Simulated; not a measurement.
# CsCoO3, PBE0: a self-consistent calculation at fixed positions

Program: an electronic-structure code (development build), plane waves with its own PAW datasets. The cell is a known structure type with other elements put in, at an estimated volume. It was generated, and needn't be a real material.

## Input

Lengths are in Å, energies in eV and positions fractional. Keys for the starting density, mixing and convergence are left out.

```yaml
crystal:
  lattice:
    - [4.03212136, 0.0, 0.0]
    - [0.0, 4.03212136, 0.0]
    - [0.0, 0.0, 4.9573796]
  atoms:
    - { symbol: Cs, position: [0.0, 0.0, 0.0] }
    - { symbol: Co, position: [0.5, 0.5, 0.5668], spin: 3.0 }
    - { symbol: O, position: [0.5, 0.5, 0.2102] }
    - { symbol: O, position: [0.5, 0.0, 0.6889] }
    - { symbol: O, position: [0.0, 0.5, 0.6889] }
kpoints:
  mp_grid: { grid: [5, 5, 4], shift: [0, 0, 0] }
magnetization:
  spin_polarized: true
scf:
  occupations: { method: fermi_dirac }
hamiltonian:
  pseudopotentials: { kind: paw }
  xc: pbe0
basis:
  ecutwfc: 420
```

## Result

- Free energy: -12495.7181 eV per cell, -2499.1436 eV per atom (its zero depends on the PAW datasets)
- Energy extrapolated to zero smearing: -12495.7181 eV per cell
- Valence electrons: 44
- k-points at the start of the run: 18
- Spin: collinear
- Total spin moment of the cell: about 6.0 μB

Electrons near each atom are the smooth valence density's integral over a sphere (radii in Å: Cs 1.40, Co 1.39, O 0.95). The spheres may overlap, only waves up to 11 Å⁻¹ are summed, and the values aren't ionic charges. The spin moments are the program's own, from other spheres that don't overlap.

| Atom | Electrons | Spin moment, μB |
|---|---|---|
| Cs 1 | 6.77 | 0.13 |
| Co 2 | 16.68 | 2.79 |
| O 3 | 5.55 | 0.71 |
| O 4 | 5.48 | 0.92 |
| O 5 | 5.48 | 0.92 |

Long-wave Fourier components of the smooth valence density, as its integral over the cell times exp(-iG·r), in electrons:

| h k l | d, Å | Re | Im |
|---|---|---|---|
| 0 0 1 | 4.957 | -10.3 | 10.6 |
| 0 1 0 | 4.032 | -14.4 | 0.00 |
| 1 0 0 | 4.032 | -14.4 | 0.00 |
| 0 1 1 | 3.128 | 13.7 | -0.68 |
| 0 1 -1 | 3.128 | 13.7 | 0.68 |
| 1 0 1 | 3.128 | 13.7 | -0.68 |
| 1 0 -1 | 3.128 | 13.7 | 0.68 |
| 1 1 0 | 2.851 | 10.3 | 0.00 |
| 1 -1 0 | 2.851 | 10.3 | 0.00 |
| 0 0 2 | 2.479 | 0.57 | -15.2 |
| 1 1 1 | 2.471 | -4.58 | -6.27 |
| 1 1 -1 | 2.471 | -4.58 | 6.27 |
| 1 -1 1 | 2.471 | -4.58 | -6.27 |
| 1 -1 -1 | 2.471 | -4.58 | 6.27 |

This state isn't known to be the ground state. A hybrid can settle in a wrong state on a partly filled d or f shell, so these values are doubtful.
